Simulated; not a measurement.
# Ir2Cs4F12, a composed functional: a self-consistent calculation at fixed positions

Program: an electronic-structure code (development build), plane waves with its own PAW datasets. The cell is strained, with displaced atoms. It was generated, and needn't be a real material.

## Input

Lengths are in Å, energies in eV and positions fractional. Keys for the starting density, mixing and convergence are left out.

```yaml
crystal:
  lattice:
    - [6.25533, 0.033504, 0.004365]
    - [-3.09865, 5.501496, -0.093582]
    - [0.007005, -0.16936, 10.150904]
  atoms:
    - { symbol: Ir, position: [0.993714, 0.989818, 0.251831] }
    - { symbol: Ir, position: [0.988193, 0.994506, 0.762291] }
    - { symbol: Cs, position: [0.675794, 0.34221, 0.088678] }
    - { symbol: Cs, position: [0.668939, 0.354182, 0.603185] }
    - { symbol: Cs, position: [0.336388, 0.672762, 0.406525] }
    - { symbol: Cs, position: [0.304853, 0.658715, 0.917767] }
    - { symbol: F, position: [0.133395, 0.312064, 0.130263] }
    - { symbol: F, position: [0.139939, 0.310148, 0.64082] }
    - { symbol: F, position: [0.710726, 0.829327, 0.155085] }
    - { symbol: F, position: [0.709722, 0.858192, 0.638005] }
    - { symbol: F, position: [0.15407, 0.840304, 0.145542] }
    - { symbol: F, position: [0.124987, 0.825784, 0.645713] }
    - { symbol: F, position: [0.318252, 0.145817, 0.357319] }
    - { symbol: F, position: [0.300162, 0.176048, 0.867458] }
    - { symbol: F, position: [0.856922, 0.696868, 0.358046] }
    - { symbol: F, position: [0.844341, 0.724944, 0.864049] }
    - { symbol: F, position: [0.855021, 0.170209, 0.349756] }
    - { symbol: F, position: [0.85022, 0.157459, 0.866721] }
kpoints:
  mp_grid: { grid: [4, 3, 2], shift: [0.0, 0.5, 0.0] }
magnetization:
  spin_polarized: false
scf:
  occupations: { method: fermi_dirac }
  lower_state_search: "off"
hamiltonian:
  pseudopotentials: { kind: paw }
  xc: { exchange: r2scan, correlation: pbe }
basis:
  ecutwfc: 500
```

## Result

- Free energy: -56360.1149 eV per cell, -3131.1175 eV per atom (its zero depends on the PAW datasets)
- Energy extrapolated to zero smearing: -56359.8630 eV per cell
- Valence electrons: 154
- k-points at the start of the run: 14
- Spin: not polarised

Electrons near each atom are the smooth valence density's integral over a sphere (radii in Å: Ir 1.40, Cs 1.40, F 0.96). The spheres may overlap, only waves up to 11 Å⁻¹ are summed, and the values aren't ionic charges.

| Atom | Electrons |
|---|---|
| Ir 1 | 16.23 |
| Ir 2 | 16.30 |
| Cs 3 | 6.70 |
| Cs 4 | 6.70 |
| Cs 5 | 6.70 |
| Cs 6 | 6.70 |
| F 7 | 6.68 |
| F 8 | 6.68 |
| F 9 | 6.81 |
| F 10 | 6.73 |
| F 11 | 6.74 |
| F 12 | 6.72 |
| F 13 | 6.71 |
| F 14 | 6.72 |
| F 15 | 6.73 |
| F 16 | 6.80 |
| F 17 | 6.72 |
| F 18 | 6.76 |

Long-wave Fourier components of the smooth valence density, as its integral over the cell times exp(-iG·r), in electrons:

| h k l | d, Å | Re | Im |
|---|---|---|---|
| 0 0 1 | 10.147 | 2.55 | -1.00 |
| 0 1 0 | 5.516 | 33.9 | 2.20 |
| 1 0 0 | 5.466 | 41.4 | 2.78 |
| 1 -1 0 | 5.417 | 36.7 | 0.27 |
| 0 0 2 | 5.073 | -32.9 | 2.18 |
| 0 1 -1 | 4.915 | -1.10 | -1.33 |
| 1 0 -1 | 4.843 | 2.57 | -1.88 |
| 1 -1 1 | 4.814 | -0.32 | 3.27 |
| 1 0 1 | 4.782 | 1.46 | -0.04 |
| 0 1 1 | 4.780 | 1.98 | -1.96 |
| 1 -1 -1 | 4.744 | 3.45 | -0.97 |
| 0 1 -2 | 3.797 | -34.9 | -7.19 |
| 1 0 -2 | 3.747 | -29.2 | -3.26 |
| 1 -1 2 | 3.736 | -27.2 | 2.79 |

This state isn't known to be the ground state.
